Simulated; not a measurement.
# Sb2Te4Sn, r2SCAN: a self-consistent calculation at fixed positions

Program: an electronic-structure code (development build), plane waves with its own PAW datasets. The cell is a known structure type with other elements put in, at an estimated volume, with no exact symmetry. It was generated, and needn't be a real material.

## Input

Lengths are in Å, energies in eV and positions fractional. Keys for the starting density, mixing and convergence are left out.

```yaml
crystal:
  lattice:
    - [4.32531615, 0.14709667, 0.0401539]
    - [-2.03526836, 3.83817717, -0.04540761]
    - [-1.9906969, 1.13602831, 14.3021447]
  atoms:
    - { symbol: Sb, position: [0.465773, 0.662261, 0.290645] }
    - { symbol: Sb, position: [0.581051, 0.417924, 0.70588] }
    - { symbol: Te, position: [0.131411, 0.839534, 0.448832] }
    - { symbol: Te, position: [0.789499, 0.124327, 0.562249] }
    - { symbol: Sn, position: [0.02681, 0.013217, 0.00074] }
    - { symbol: Te, position: [0.264513, 0.667089, 0.852167] }
    - { symbol: Te, position: [0.742207, 0.283727, 0.140437] }
kpoints:
  mp_grid: { grid: [5, 5, 2], shift: [0.5, 0.0, 0.0] }
magnetization:
  spin_polarized: false
scf:
  occupations: { method: fermi_dirac }
  lower_state_search: "off"
hamiltonian:
  pseudopotentials: { kind: paw }
  xc: r2scan
basis:
  ecutwfc: 500
```

## Result

- Free energy: -47015.3372 eV per cell, -6716.4767 eV per atom (its zero depends on the PAW datasets)
- Energy extrapolated to zero smearing: -47015.2988 eV per cell
- Valence electrons: 108
- k-points at the start of the run: 26
- Spin: not polarised

Electrons near each atom are the smooth valence density's integral over a sphere (radii in Å: Sb 1.40, Te 1.40, Sn 1.40). The spheres may overlap, only waves up to 11 Å⁻¹ are summed, and the values aren't ionic charges.

| Atom | Electrons |
|---|---|
| Sb 1 | 12.80 |
| Sb 2 | 12.83 |
| Te 3 | 14.00 |
| Te 4 | 14.02 |
| Sn 5 | 11.98 |
| Te 6 | 13.99 |
| Te 7 | 14.00 |

Long-wave Fourier components of the smooth valence density, as the integral over the cell of the density times exp(-iG·r), in electrons:

| h k l | d, Å | Re | Im |
|---|---|---|---|
| 0 0 1 | 14.328 | -4.01 | 1.31 |
| 0 0 2 | 7.164 | 4.14 | -2.41 |
| 0 0 3 | 4.776 | -7.33 | 0.04 |
| 0 1 0 | 3.894 | 1.02 | 3.31 |
| 1 0 0 | 3.878 | -1.03 | 3.90 |
| 0 1 1 | 3.833 | -1.09 | -9.46 |
| 1 0 -1 | 3.821 | 0.07 | -3.53 |
| 0 1 -1 | 3.687 | -7.46 | 0.50 |
| 1 0 1 | 3.670 | 7.47 | -4.81 |
| 1 -1 -1 | 3.656 | -0.75 | 0.85 |
| 1 -1 0 | 3.637 | -9.73 | 2.41 |
| 0 0 4 | 3.582 | 2.86 | -1.93 |
| 0 1 2 | 3.537 | -3.66 | -5.59 |
| 1 0 -2 | 3.531 | -3.31 | -3.63 |

This state isn't known to be the ground state.
